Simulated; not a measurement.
# Bi4MnS7, r2SCAN: a self-consistent calculation at fixed positions

Program: an electronic-structure code (development build), plane waves with its own PAW datasets. The cell is a known structure type with other elements put in, at an estimated volume. It was generated, and needn't be a real material.

## Input

Lengths are in Å, energies in eV and positions fractional. Keys for the starting density, mixing and convergence are left out.

```yaml
crystal:
  lattice:
    - [0.0, 3.982237, 0.0]
    - [6.403841, -1.991119, 0.0]
    - [2.946396, 0.0, -11.492115]
  atoms:
    - { symbol: Bi, position: [0.12117, 0.24234, 0.07517] }
    - { symbol: Bi, position: [0.87883, 0.75766, 0.92483] }
    - { symbol: Bi, position: [0.32044, 0.64088, 0.33851] }
    - { symbol: Bi, position: [0.67956, 0.35912, 0.66149] }
    - { symbol: Mn, position: [0.0, 0.0, 0.5] }
    - { symbol: S, position: [0.9703, 0.9406, 0.3067] }
    - { symbol: S, position: [0.0297, 0.0594, 0.6933] }
    - { symbol: S, position: [0.2552, 0.5104, 0.8564] }
    - { symbol: S, position: [0.7448, 0.4896, 0.1436] }
    - { symbol: S, position: [0.3536, 0.7072, 0.5475] }
    - { symbol: S, position: [0.6464, 0.2928, 0.4525] }
    - { symbol: S, position: [0.5, 0.0, 0.0] }
kpoints:
  mp_grid: { grid: [5, 3, 2], shift: [0.0, 0.0, 0.0] }
magnetization:
  spin_polarized: false
scf:
  occupations: { method: fermi_dirac }
  lower_state_search: "off"
hamiltonian:
  pseudopotentials: { kind: paw }
  xc: r2scan
basis:
  ecutwfc: 500
```

## Result

- Free energy: -59892.1317 eV per cell, -4991.0110 eV per atom (its zero depends on the PAW datasets)
- Energy extrapolated to zero smearing: -59892.0086 eV per cell
- Valence electrons: 117
- k-points at the start of the run: 16
- Spin: not polarised

Electrons near each atom are the smooth valence density's integral over a sphere (radii in Å: Bi 1.40, Mn 1.40, S 1.32). The spheres may overlap, only waves up to 11 Å⁻¹ are summed, and the values aren't ionic charges.

| Atom | Electrons |
|---|---|
| Bi 1 | 12.63 |
| Bi 2 | 12.63 |
| Bi 3 | 12.62 |
| Bi 4 | 12.62 |
| Mn 5 | 14.12 |
| S 6 | 5.31 |
| S 7 | 5.31 |
| S 8 | 5.27 |
| S 9 | 5.27 |
| S 10 | 5.27 |
| S 11 | 5.27 |
| S 12 | 5.31 |

Long-wave Fourier components of the smooth valence density, as its integral over the cell times exp(-iG·r), in electrons:

| h k l | d, Å | Re | Im |
|---|---|---|---|
| 0 0 1 | 11.492 | -6.35 | 0.00 |
| 0 1 0 | 6.203 | 0.67 | 0.00 |
| 0 1 1 | 6.132 | -0.94 | 0.00 |
| 0 0 2 | 5.746 | 20.1 | 0.00 |
| 0 1 -1 | 4.967 | -10.7 | 0.00 |
| 0 1 2 | 4.860 | -13.5 | 0.00 |
| 0 0 3 | 3.831 | 9.32 | 0.00 |
| 1 0 0 | 3.792 | 16.2 | 0.00 |
| 1 -1 0 | 3.792 | 16.2 | 0.00 |
| 0 1 -2 | 3.774 | 43.3 | 0.00 |
| 0 1 3 | 3.695 | -30.3 | 0.00 |
| 1 0 1 | 3.685 | -9.18 | 0.00 |
| 1 -1 -1 | 3.685 | -9.18 | 0.00 |
| 1 0 -1 | 3.522 | 14.2 | 0.00 |

This state isn't known to be the ground state.
